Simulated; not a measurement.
# Ta2As2, a composed functional: a self-consistent calculation at fixed positions

Program: an electronic-structure code (development build), plane waves with its own PAW datasets. The cell is a known structure type with other elements put in, at an estimated volume. It was generated, and needn't be a real material.

## Input

Lengths are in Å, energies in eV and positions fractional. Keys for the starting density, mixing and convergence are left out.

```yaml
crystal:
  lattice:
    - [0.0, 3.49189, 0.0]
    - [3.49189, 0.0, 0.0]
    - [1.745945, 1.745945, -5.971867]
  atoms:
    - { symbol: Ta, position: [0.0, 0.0, 0.0] }
    - { symbol: Ta, position: [0.75, 0.25, 0.5] }
    - { symbol: As, position: [0.5, 0.5, 0.0] }
    - { symbol: As, position: [0.25, 0.75, 0.5] }
kpoints:
  mp_grid: { grid: [5, 5, 3], shift: [0.0, 0.0, 0.5] }
magnetization:
  spin_polarized: false
scf:
  occupations: { method: fermi_dirac }
  lower_state_search: "off"
hamiltonian:
  pseudopotentials: { kind: paw }
  xc: { exchange: r2scan, correlation: pbe }
basis:
  ecutwfc: 500
```

## Result

- Free energy: -29611.7866 eV per cell, -7402.9467 eV per atom (its zero depends on the PAW datasets)
- Energy extrapolated to zero smearing: -29611.7472 eV per cell
- Valence electrons: 56
- k-points at the start of the run: 24
- Spin: not polarised

Electrons near each atom are the smooth valence density's integral over a sphere (radii in Å: Ta 1.40, As 1.40). The spheres may overlap, only waves up to 11 Å⁻¹ are summed, and the values aren't ionic charges.

| Atom | Electrons |
|---|---|
| Ta 1 | 11.29 |
| Ta 2 | 11.29 |
| As 3 | 14.63 |
| As 4 | 14.63 |

Long-wave Fourier components of the smooth valence density, as its integral over the cell times exp(-iG·r), in electrons:

| h k l | d, Å | Re | Im |
|---|---|---|---|
| 0 1 0 | 3.352 | -3.38 | 3.38 |
| 0 1 1 | 3.352 | -3.39 | -3.39 |
| 1 0 0 | 3.352 | -3.38 | -3.38 |
| 1 0 1 | 3.352 | -3.39 | 3.39 |
| 0 0 2 | 2.986 | 33.1 | 0.00 |
| 0 1 2 | 2.625 | -3.70 | 3.70 |
| 0 1 -1 | 2.625 | -3.70 | -3.70 |
| 1 0 2 | 2.625 | -3.70 | -3.70 |
| 1 0 -1 | 2.625 | -3.70 | 3.70 |
| 1 1 0 | 2.282 | 25.0 | 0.00 |
| 1 1 2 | 2.282 | 25.0 | 0.00 |
| 1 -1 1 | 2.282 | 25.0 | 0.00 |
| 1 -1 -1 | 2.282 | 25.0 | 0.00 |
| 0 1 3 | 1.972 | -3.73 | -3.73 |

This state isn't known to be the ground state.
